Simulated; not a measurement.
# Os3Si3Ga9, PBE: a self-consistent calculation at fixed positions

Program: an electronic-structure code (development build), plane waves with its own PAW datasets. The cell is a known structure type with other elements put in, then strained and with its atoms displaced. It was generated, and needn't be a real material.

## Input

Lengths are in Å, energies in eV and positions fractional. Keys for the starting density, mixing and convergence are left out.

```yaml
crystal:
  lattice:
    - [6.013097, -0.032134, -0.025583]
    - [-0.032134, 5.980378, 0.007149]
    - [-0.025583, 0.007149, 6.030602]
  atoms:
    - { symbol: Os, position: [0.006639, 0.504576, 0.518754] }
    - { symbol: Os, position: [0.503399, 0.990918, 0.480118] }
    - { symbol: Os, position: [0.522268, 0.526488, 0.982983] }
    - { symbol: Si, position: [0.470765, 0.985912, 0.994916] }
    - { symbol: Si, position: [0.959025, 0.479887, 0.960532] }
    - { symbol: Si, position: [0.000808, 0.963503, 0.499114] }
    - { symbol: Ga, position: [0.052569, 0.984135, 0.01315] }
    - { symbol: Ga, position: [0.314033, 0.295114, 0.339123] }
    - { symbol: Ga, position: [0.706815, 0.203423, 0.284575] }
    - { symbol: Ga, position: [0.7535, 0.729917, 0.281978] }
    - { symbol: Ga, position: [0.291158, 0.69526, 0.285641] }
    - { symbol: Ga, position: [0.317087, 0.747467, 0.689797] }
    - { symbol: Ga, position: [0.648511, 0.713948, 0.697723] }
    - { symbol: Ga, position: [0.725654, 0.272666, 0.724352] }
    - { symbol: Ga, position: [0.304055, 0.270722, 0.79112] }
kpoints:
  mp_grid: { grid: [3, 3, 3], shift: [0.5, 0.0, 0.5] }
magnetization:
  spin_polarized: false
scf:
  occupations: { method: fermi_dirac }
  lower_state_search: "off"
hamiltonian:
  pseudopotentials: { kind: paw }
  xc: pbe
basis:
  ecutwfc: 420
```

## Result

- Free energy: -70096.5225 eV per cell, -4673.1015 eV per atom (its zero depends on the PAW datasets)
- Energy extrapolated to zero smearing: -70096.4150 eV per cell
- Valence electrons: 177
- k-points at the start of the run: 14
- Spin: not polarised

Electrons near each atom are the smooth valence density's integral over a sphere (radii in Å: Os 1.40, Si 1.40, Ga 1.40). The spheres may overlap, only waves up to 11 Å⁻¹ are summed, and the values aren't ionic charges.

| Atom | Electrons |
|---|---|
| Os 1 | 15.13 |
| Os 2 | 15.81 |
| Os 3 | 15.41 |
| Si 4 | 3.55 |
| Si 5 | 3.32 |
| Si 6 | 3.35 |
| Ga 7 | 12.03 |
| Ga 8 | 12.59 |
| Ga 9 | 12.77 |
| Ga 10 | 12.59 |
| Ga 11 | 12.66 |
| Ga 12 | 13.27 |
| Ga 13 | 13.37 |
| Ga 14 | 12.59 |
| Ga 15 | 12.61 |

Long-wave Fourier components of the smooth valence density, as its integral over the cell times exp(-iG·r), in electrons:

| h k l | d, Å | Re | Im |
|---|---|---|---|
| 0 0 1 | 6.030 | -19.8 | 1.83 |
| 1 0 0 | 6.013 | -27.6 | -1.79 |
| 0 1 0 | 5.980 | -10.5 | 5.29 |
| 1 0 -1 | 4.276 | 0.47 | 3.48 |
| 1 -1 0 | 4.263 | -2.50 | 2.92 |
| 0 1 1 | 4.251 | 1.82 | -9.94 |
| 0 1 -1 | 4.241 | -2.96 | 2.87 |
| 1 0 1 | 4.240 | 4.24 | -6.78 |
| 1 1 0 | 4.218 | 0.65 | -1.65 |
| 1 -1 -1 | 3.494 | 36.7 | -8.00 |
| 1 -1 1 | 3.469 | 37.0 | -7.92 |
| 1 1 -1 | 3.463 | 16.2 | -8.41 |
| 1 1 1 | 3.449 | 49.3 | -4.50 |
| 0 0 2 | 3.015 | -20.2 | 10.7 |

This state isn't known to be the ground state.
